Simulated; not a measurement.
# Ga2Pr2, PBE: a self-consistent calculation at fixed positions

Program: an electronic-structure code (development build), plane waves with its own PAW datasets. The cell matches entry 1523849 of the Crystallography Open Database, at 0.985 times its volume per atom.

## Input

Lengths are in Å, energies in eV and positions fractional. Keys for the starting density, mixing and convergence are left out.

```yaml
crystal:
  lattice:
    - [2.21473186, 5.63682092, 0.0]
    - [2.21473186, -5.63682092, 0.0]
    - [0.0, 0.0, -4.17376467]
  atoms:
    - { symbol: Ga, position: [0.356, 0.644, 0.75] }
    - { symbol: Ga, position: [0.644, 0.356, 0.25] }
    - { symbol: Pr, position: [0.075, 0.925, 0.75] }
    - { symbol: Pr, position: [0.925, 0.075, 0.25] }
kpoints:
  mp_grid: { grid: [5, 5, 4], shift: [0.5, 0.5, 0.5] }
magnetization:
  spin_polarized: true
scf:
  occupations: { method: fermi_dirac }
hamiltonian:
  pseudopotentials: { kind: paw }
  xc: pbe
basis:
  ecutwfc: 420
```

## Result

- Free energy: -21436.0544 eV per cell, -5359.0136 eV per atom (its zero depends on the PAW datasets)
- Energy extrapolated to zero smearing: -21435.8653 eV per cell
- Valence electrons: 52
- k-points at the start of the run: 18
- Spin: collinear
- Total spin moment of the cell: about 4.5 μB

Electrons near each atom are the smooth valence density's integral over a sphere (radii in Å: Ga 1.40, Pr 1.40). The spheres may overlap, only waves up to 11 Å⁻¹ are summed, and the values aren't ionic charges. The spin moments are the program's own, from other spheres that don't overlap.

| Atom | Electrons | Spin moment, μB |
|---|---|---|
| Ga 1 | 11.88 | 0.02 |
| Ga 2 | 11.88 | 0.02 |
| Pr 3 | 10.77 | 1.99 |
| Pr 4 | 10.77 | 1.99 |

Long-wave Fourier components of the smooth valence density, as its integral over the cell times exp(-iG·r), in electrons:

| h k l | d, Å | Re | Im |
|---|---|---|---|
| 1 -1 0 | 5.637 | 6.34 | 0.00 |
| 0 1 0 | 4.123 | 1.43 | 0.00 |
| 1 0 0 | 4.123 | 1.43 | 0.00 |
| 1 -1 1 | 3.354 | -8.29 | 0.00 |
| 1 -1 -1 | 3.354 | 8.29 | 0.00 |
| 0 1 1 | 2.933 | -18.9 | 0.00 |
| 0 1 -1 | 2.933 | 18.9 | 0.00 |
| 1 0 1 | 2.933 | 18.9 | 0.00 |
| 1 0 -1 | 2.933 | -18.9 | 0.00 |
| 1 -2 0 | 2.866 | 17.9 | 0.00 |
| 2 -1 0 | 2.866 | 17.9 | 0.00 |
| 2 -2 0 | 2.818 | -18.3 | 0.00 |
| 1 -2 1 | 2.362 | 13.8 | 0.00 |
| 1 -2 -1 | 2.362 | -13.8 | 0.00 |

This state isn't known to be the ground state. An open f shell has many self-consistent states, and a run often ends in a higher one.
